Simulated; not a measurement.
# Se4CrNb2, PBE +U: a self-consistent calculation at fixed positions

Program: an electronic-structure code (development build), plane waves with its own PAW datasets. The cell matches entry 1527788 of the Crystallography Open Database, at 1.001 times its volume per atom.

## Input

Lengths are in Å, energies in eV and positions fractional. Keys for the starting density, mixing and convergence are left out.

```yaml
crystal:
  lattice:
    - [0.0, 3.482641, 0.0]
    - [3.976104, -1.741321, 5.49733]
    - [3.042203, 0.0, -5.49733]
  atoms:
    - { symbol: Se, position: [0.6353, 0.2706, 0.9746] }
    - { symbol: Se, position: [0.3647, 0.7294, 0.0254] }
    - { symbol: Cr, position: [0.0, 0.0, 0.0], spin: 0.36 }
    - { symbol: Se, position: [0.899, 0.798, 0.554] }
    - { symbol: Se, position: [0.101, 0.202, 0.446] }
    - { symbol: Nb, position: [0.2575, 0.515, 0.32], spin: 0.12 }
    - { symbol: Nb, position: [0.7425, 0.485, 0.68], spin: 0.12 }
kpoints:
  mp_grid: { grid: [5, 3, 3], shift: [0.0, 0.5, 0.5] }
magnetization:
  spin_polarized: true
scf:
  occupations: { method: cold, width: 0.0479 }
hamiltonian:
  pseudopotentials: { kind: paw }
  xc: pbe
  hubbard:
    projectors: all-electron-ortho-atomic
    sites:
      - { species: Cr, l: d, u: 7.35, j: 0.52 }
      - { species: Nb, l: d, u: 2.5, j: 0.57 }
    double_counting: amf
basis:
  ecutwfc: 420
```

## Result

- Free energy: -34368.4506 eV per cell, -4909.7787 eV per atom (its zero depends on the PAW datasets)
- Energy extrapolated to zero smearing: -34368.4506 eV per cell
- Valence electrons: 104
- k-points at the start of the run: 23
- Spin: collinear
- Total spin moment of the cell: about 0.6 μB

Electrons near each atom are the smooth valence density's integral over a sphere (radii in Å: Se 1.40, Cr 1.40, Nb 1.40). The spheres may overlap, only waves up to 11 Å⁻¹ are summed, and the values aren't ionic charges. The spin moments are the program's own, from other spheres that don't overlap.

| Atom | Electrons | Spin moment, μB |
|---|---|---|
| Se 1 | 15.21 | 0.00 |
| Se 2 | 15.21 | 0.00 |
| Cr 3 | 13.25 | 0.00 |
| Se 4 | 15.32 | 0.01 |
| Se 5 | 15.32 | 0.01 |
| Nb 6 | 11.45 | 0.18 |
| Nb 7 | 11.45 | 0.18 |

Long-wave Fourier components of the smooth valence density, as its integral over the cell times exp(-iG·r), in electrons:

| h k l | d, Å | Re | Im |
|---|---|---|---|
| 0 1 0 | 6.141 | -4.39 | 0.00 |
| 0 0 1 | 5.687 | 4.39 | 0.00 |
| 0 1 -1 | 5.497 | 12.3 | 0.00 |
| 0 1 1 | 3.497 | 4.79 | 0.00 |
| 0 2 -1 | 3.365 | 7.29 | 0.00 |
| 1 0 0 | 3.350 | 12.6 | 0.00 |
| 1 -1 0 | 3.350 | 12.6 | 0.00 |
| 0 1 -2 | 3.139 | 1.55 | 0.00 |
| 0 2 0 | 3.070 | -16.6 | 0.00 |
| 1 0 -1 | 3.045 | -1.93 | 0.00 |
| 1 -1 1 | 3.045 | -1.93 | 0.00 |
| 0 0 2 | 2.843 | 37.4 | 0.00 |
| 1 0 1 | 2.751 | -37.4 | 0.00 |
| 1 -1 -1 | 2.751 | -37.4 | 0.00 |

A later search on this cell and these settings reached a lower state, so the state above isn't the ground state.
